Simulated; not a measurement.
# Sn2H8, PBE: a self-consistent calculation at fixed positions

Program: an electronic-structure code (development build), plane waves with its own PAW datasets. The cell is disordered. It was generated, and needn't be a real material.

## Input

Lengths are in Å, energies in eV and positions fractional. Keys for the starting density, mixing and convergence are left out.

```yaml
crystal:
  lattice:
    - [5.704392, -0.111178, -0.205491]
    - [0.185004, 6.141229, -0.397771]
    - [0.488926, 0.469567, 4.573726]
  atoms:
    - { symbol: Sn, position: [0.606336, 0.896618, 0.543104] }
    - { symbol: Sn, position: [0.146379, 0.479638, 0.840414] }
    - { symbol: H, position: [0.70161, 0.263247, 0.882019] }
    - { symbol: H, position: [0.850792, 0.429426, 0.367854] }
    - { symbol: H, position: [0.545609, 0.352641, 0.266456] }
    - { symbol: H, position: [0.984461, 0.050588, 0.148054] }
    - { symbol: H, position: [0.426597, 0.121753, 0.046711] }
    - { symbol: H, position: [0.209839, 0.173548, 0.377453] }
    - { symbol: H, position: [0.624688, 0.617548, 0.056654] }
    - { symbol: H, position: [0.046844, 0.032454, 0.739921] }
kpoints:
  mp_grid: { grid: [3, 3, 4], shift: [0.5, 0.0, 0.5] }
magnetization:
  spin_polarized: false
scf:
  occupations: { method: fermi_dirac }
  lower_state_search: "off"
hamiltonian:
  pseudopotentials: { kind: paw }
  xc: pbe
basis:
  ecutwfc: 420
```

## Result

- Free energy: -12161.6168 eV per cell, -1216.1617 eV per atom (its zero depends on the PAW datasets)
- Energy extrapolated to zero smearing: -12161.5573 eV per cell
- Valence electrons: 36
- k-points at the start of the run: 18
- Spin: not polarised

Electrons near each atom are the smooth valence density's integral over a sphere (radii in Å: Sn 1.40, H 0.66). The spheres may overlap, only waves up to 11 Å⁻¹ are summed, and the values aren't ionic charges.

| Atom | Electrons |
|---|---|
| Sn 1 | 11.80 |
| Sn 2 | 11.79 |
| H 3 | 0.45 |
| H 4 | 0.47 |
| H 5 | 0.43 |
| H 6 | 0.45 |
| H 7 | 0.46 |
| H 8 | 0.45 |
| H 9 | 0.48 |
| H 10 | 0.45 |

Long-wave Fourier components of the smooth valence density, as its integral over the cell times exp(-iG·r), in electrons:

| h k l | d, Å | Re | Im |
|---|---|---|---|
| 0 1 0 | 6.152 | -1.60 | 2.32 |
| 1 0 0 | 5.696 | -2.10 | -0.92 |
| 0 0 1 | 4.609 | -3.10 | 9.91 |
| 1 1 0 | 4.201 | -15.7 | 5.46 |
| 1 -1 0 | 4.158 | -5.86 | 16.3 |
| 0 1 1 | 3.761 | -13.0 | -11.1 |
| 1 0 1 | 3.708 | 13.6 | -5.41 |
| 0 1 -1 | 3.620 | -10.2 | -0.98 |
| 1 0 -1 | 3.470 | 3.88 | -11.6 |
| 1 1 1 | 3.231 | 0.00 | -3.25 |
| 1 -1 1 | 3.123 | -8.85 | -8.80 |
| 0 2 0 | 3.076 | 10.6 | 8.76 |
| 1 -1 -1 | 3.054 | 8.71 | 0.59 |
| 1 1 -1 | 2.992 | 10.6 | 9.55 |

This state isn't known to be the ground state.
